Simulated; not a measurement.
# N3Ca3B, a composed functional: a self-consistent calculation at fixed positions

Program: an electronic-structure code (development build), plane waves with its own PAW datasets. The cell is strained, with displaced atoms. It was generated, and needn't be a real material.

## Input

Lengths are in Å, energies in eV and positions fractional. Keys for the starting density, mixing and convergence are left out.

```yaml
crystal:
  lattice:
    - [3.635932, -0.012092, 0.011233]
    - [-0.012092, 3.614087, 0.020754]
    - [0.025995, 0.048026, 8.363155]
  atoms:
    - { symbol: "N", position: [0.991894, 0.957259, 0.332705] }
    - { symbol: "N", position: [0.044221, 0.987281, 0.658996] }
    - { symbol: Ca, position: [0.498619, 0.503273, 0.28708] }
    - { symbol: Ca, position: [0.48325, 0.479101, 0.67996] }
    - { symbol: "N", position: [0.511748, 0.496161, 0.005247] }
    - { symbol: Ca, position: [0.018706, 0.945431, 0.005149] }
    - { symbol: B, position: [0.99564, 0.016123, 0.479219] }
kpoints:
  mp_grid: { grid: [3, 3, 1], shift: [0, 0, 0] }
magnetization:
  spin_polarized: false
scf:
  occupations: { method: fermi_dirac, width: 0.0414 }
hamiltonian:
  pseudopotentials: { kind: paw }
  xc:
    exchange: pbe
    correlation: pbe
    exx: { coeff: 0.345, omega: 0.105 }
basis:
  ecutwfc: 420
```

## Result

The hybrid ran on the mesh above. Its free energy and density were then corrected to a 5×5×2 mesh, by adding the change that a PBE run showed between the two meshes.

- Free energy: -6767.0529 eV per cell, -966.7218 eV per atom (its zero depends on the PAW datasets)
- Valence electrons: 48
- k-points at the start of the run: 5
- Spin: not polarised

Electrons near each atom are the smooth valence density's integral over a sphere (radii in Å: N 1.02, Ca 1.40, B 1.15). The spheres may overlap, only waves up to 11 Å⁻¹ are summed, and the values aren't ionic charges.

| Atom | Electrons |
|---|---|
| N 1 | 5.24 |
| N 2 | 4.91 |
| Ca 3 | 8.55 |
| Ca 4 | 8.47 |
| N 5 | 4.69 |
| Ca 6 | 8.49 |
| B 7 | 4.32 |

Long-wave Fourier components of the smooth valence density, as the integral over the cell of the density times exp(-iG·r), in electrons:

| h k l | d, Å | Re | Im |
|---|---|---|---|
| 0 0 1 | 8.363 | 0.59 | -1.51 |
| 0 0 2 | 4.181 | -1.40 | -2.86 |
| 1 0 0 | 3.636 | -1.06 | -2.05 |
| 0 1 0 | 3.614 | -1.35 | 2.59 |
| 1 0 1 | 3.342 | 2.31 | 0.27 |
| 0 1 1 | 3.331 | 1.94 | 1.93 |
| 1 0 -1 | 3.327 | -0.86 | 0.35 |
| 0 1 -1 | 3.304 | -1.11 | 1.49 |
| 0 0 3 | 2.788 | 22.9 | 1.92 |
| 1 0 2 | 2.752 | 6.67 | 2.14 |
| 0 1 2 | 2.750 | 6.84 | 3.03 |
| 1 0 -2 | 2.735 | 9.45 | -1.52 |
| 0 1 -2 | 2.719 | 8.71 | -0.22 |
| 1 -1 0 | 2.572 | 23.9 | -4.02 |

This state isn't known to be the ground state.
